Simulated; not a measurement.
# Hf4Se10Pd2, PBE: a self-consistent calculation at fixed positions

Program: an electronic-structure code (development build), plane waves with its own PAW datasets. The cell is a known structure type with other elements put in, then strained and with its atoms displaced. It was generated, and needn't be a real material.

## Input

Lengths are in Å, energies in eV and positions fractional. Keys for the starting density, mixing and convergence are left out.

```yaml
crystal:
  lattice:
    - [3.429504, 0.001695, 0.001484]
    - [1.711701, -6.167833, 0.000653]
    - [-0.006668, -0.000223, -15.389971]
  atoms:
    - { symbol: Hf, position: [0.719286, 0.560196, 0.890648] }
    - { symbol: Hf, position: [0.256639, 0.455738, 0.386781] }
    - { symbol: Hf, position: [0.241813, 0.456995, 0.110736] }
    - { symbol: Hf, position: [0.713559, 0.555972, 0.614773] }
    - { symbol: Se, position: [0.873437, 0.328138, 0.74975] }
    - { symbol: Se, position: [0.155279, 0.67634, 0.246453] }
    - { symbol: Se, position: [0.377992, 0.274124, 0.949473] }
    - { symbol: Se, position: [0.64269, 0.702026, 0.450662] }
    - { symbol: Se, position: [0.673279, 0.715588, 0.046987] }
    - { symbol: Se, position: [0.370474, 0.280826, 0.553878] }
    - { symbol: Se, position: [0.080234, 0.84853, 0.859763] }
    - { symbol: Se, position: [0.909365, 0.146023, 0.362138] }
    - { symbol: Se, position: [0.929178, 0.145115, 0.135783] }
    - { symbol: Se, position: [0.094576, 0.840076, 0.636348] }
    - { symbol: Pd, position: [0.210576, 0.589628, 0.748758] }
    - { symbol: Pd, position: [0.800137, 0.414794, 0.251957] }
kpoints:
  mp_grid: { grid: [5, 3, 2], shift: [0.0, 0.5, 0.5] }
magnetization:
  spin_polarized: false
scf:
  occupations: { method: fermi_dirac }
  lower_state_search: "off"
hamiltonian:
  pseudopotentials: { kind: paw }
  xc: pbe
basis:
  ecutwfc: 420
```

## Result

- Free energy: -131532.3549 eV per cell, -8220.7722 eV per atom (its zero depends on the PAW datasets)
- Energy extrapolated to zero smearing: -131532.2166 eV per cell
- Valence electrons: 300
- k-points at the start of the run: 15
- Spin: not polarised

Electrons near each atom are the smooth valence density's integral over a sphere (radii in Å: Hf 1.40, Se 1.40, Pd 1.40). The spheres may overlap, only waves up to 11 Å⁻¹ are summed, and the values aren't ionic charges.

| Atom | Electrons |
|---|---|
| Hf 1 | 24.36 |
| Hf 2 | 24.40 |
| Hf 3 | 24.37 |
| Hf 4 | 24.49 |
| Se 5 | 15.42 |
| Se 6 | 15.45 |
| Se 7 | 15.12 |
| Se 8 | 15.27 |
| Se 9 | 15.28 |
| Se 10 | 15.13 |
| Se 11 | 15.30 |
| Se 12 | 15.18 |
| Se 13 | 15.13 |
| Se 14 | 15.37 |
| Pd 15 | 18.08 |
| Pd 16 | 17.95 |

Long-wave Fourier components of the smooth valence density, as its integral over the cell times exp(-iG·r), in electrons:

| h k l | d, Å | Re | Im |
|---|---|---|---|
| 0 0 1 | 15.390 | 0.82 | 0.97 |
| 0 0 2 | 7.695 | -8.58 | -1.03 |
| 0 1 0 | 6.169 | -107 | 5.05 |
| 0 1 1 | 5.726 | -26.1 | 0.87 |
| 0 1 -1 | 5.726 | 29.3 | 0.34 |
| 0 0 3 | 5.130 | 3.90 | 0.46 |
| 0 1 2 | 4.813 | 10.7 | 0.62 |
| 0 1 -2 | 4.813 | 9.67 | -0.77 |
| 0 1 3 | 3.944 | -13.8 | 0.40 |
| 0 1 -3 | 3.944 | 8.19 | -2.85 |
| 0 0 4 | 3.848 | -55.8 | 0.56 |
| 1 0 0 | 3.305 | 24.8 | -0.31 |
| 1 1 0 | 3.303 | 13.2 | 0.00 |
| 0 1 4 | 3.265 | 3.37 | -4.05 |

This state isn't known to be the ground state.
